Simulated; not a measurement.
# Y3Na3Se, a composed functional: a self-consistent calculation at fixed positions

Program: an electronic-structure code (development build), plane waves with its own PAW datasets. The system is an isolated atom, molecule or cluster in a periodic box.

## Input

Lengths are in Å, energies in eV and positions fractional. Keys for the starting density, mixing and convergence are left out.

```yaml
crystal:
  lattice:
    - [12.453146, 0.0, 0.0]
    - [0.0, 12.453146, 0.0]
    - [0.0, 0.0, 12.453146]
  atoms:
    - { symbol: "Y", position: [0.340798557, 0.591914862, 0.620871802] }
    - { symbol: "Y", position: [0.659201443, 0.591914862, 0.620871802] }
    - { symbol: Na, position: [0.5, 0.683829917, 0.358061308] }
    - { symbol: "Y", position: [0.5, 0.316170094, 0.620871802] }
    - { symbol: Se, position: [0.5, 0.5, 0.5] }
    - { symbol: Na, position: [0.340798557, 0.408085149, 0.358061308] }
    - { symbol: Na, position: [0.659201443, 0.408085149, 0.358061308] }
kpoints:
  mp_grid: { grid: [1, 1, 1], shift: [0.0, 0.0, 0.0] }
magnetization:
  spin_polarized: false
scf:
  occupations: { method: fermi_dirac, width: 0.0597 }
  lower_state_search: "off"
hamiltonian:
  pseudopotentials: { kind: paw }
  xc: { exchange: { slater: 0.26, rpbe: 0.74 }, correlation: lda }
basis:
  ecutwfc: 420
```

## Result

- Free energy: -21526.8820 eV per cell, -3075.2689 eV per atom (its zero depends on the PAW datasets)
- Energy extrapolated to zero smearing: -21526.6912 eV per cell
- Valence electrons: 76
- k-points at the start of the run: 1
- Spin: not polarised

Electrons near each atom are the smooth valence density's integral over a sphere (radii in Å: Y 1.40, Na 1.40, Se 1.40). The spheres may overlap, only waves up to 11 Å⁻¹ are summed, and the values aren't ionic charges.

| Atom | Electrons |
|---|---|
| Y 1 | 8.77 |
| Y 2 | 8.77 |
| Na 3 | 8.17 |
| Y 4 | 8.76 |
| Se 5 | 15.25 |
| Na 6 | 8.17 |
| Na 7 | 8.17 |

Long-wave Fourier components of the smooth valence density, as its integral over the cell times exp(-iG·r), in electrons:

| h k l | d, Å | Re | Im |
|---|---|---|---|
| 0 0 1 | 12.453 | -54.7 | 1.11 |
| 0 1 0 | 12.453 | -55.3 | 0.28 |
| 1 0 0 | 12.453 | -55.3 | 0.00 |
| 0 1 1 | 8.806 | 38.9 | -0.70 |
| 0 1 -1 | 8.806 | 43.3 | 0.01 |
| 1 0 1 | 8.806 | 41.1 | -0.35 |
| 1 0 -1 | 8.806 | 41.1 | 0.35 |
| 1 1 0 | 8.806 | 39.3 | 0.41 |
| 1 -1 0 | 8.806 | 39.3 | -0.41 |
| 1 1 1 | 7.190 | -34.4 | -0.53 |
| 1 1 -1 | 7.190 | -26.6 | -0.55 |
| 1 -1 1 | 7.190 | -26.6 | 0.55 |
| 1 -1 -1 | 7.190 | -34.4 | 0.53 |
| 0 0 2 | 6.227 | 11.2 | -2.68 |

This state isn't known to be the ground state.
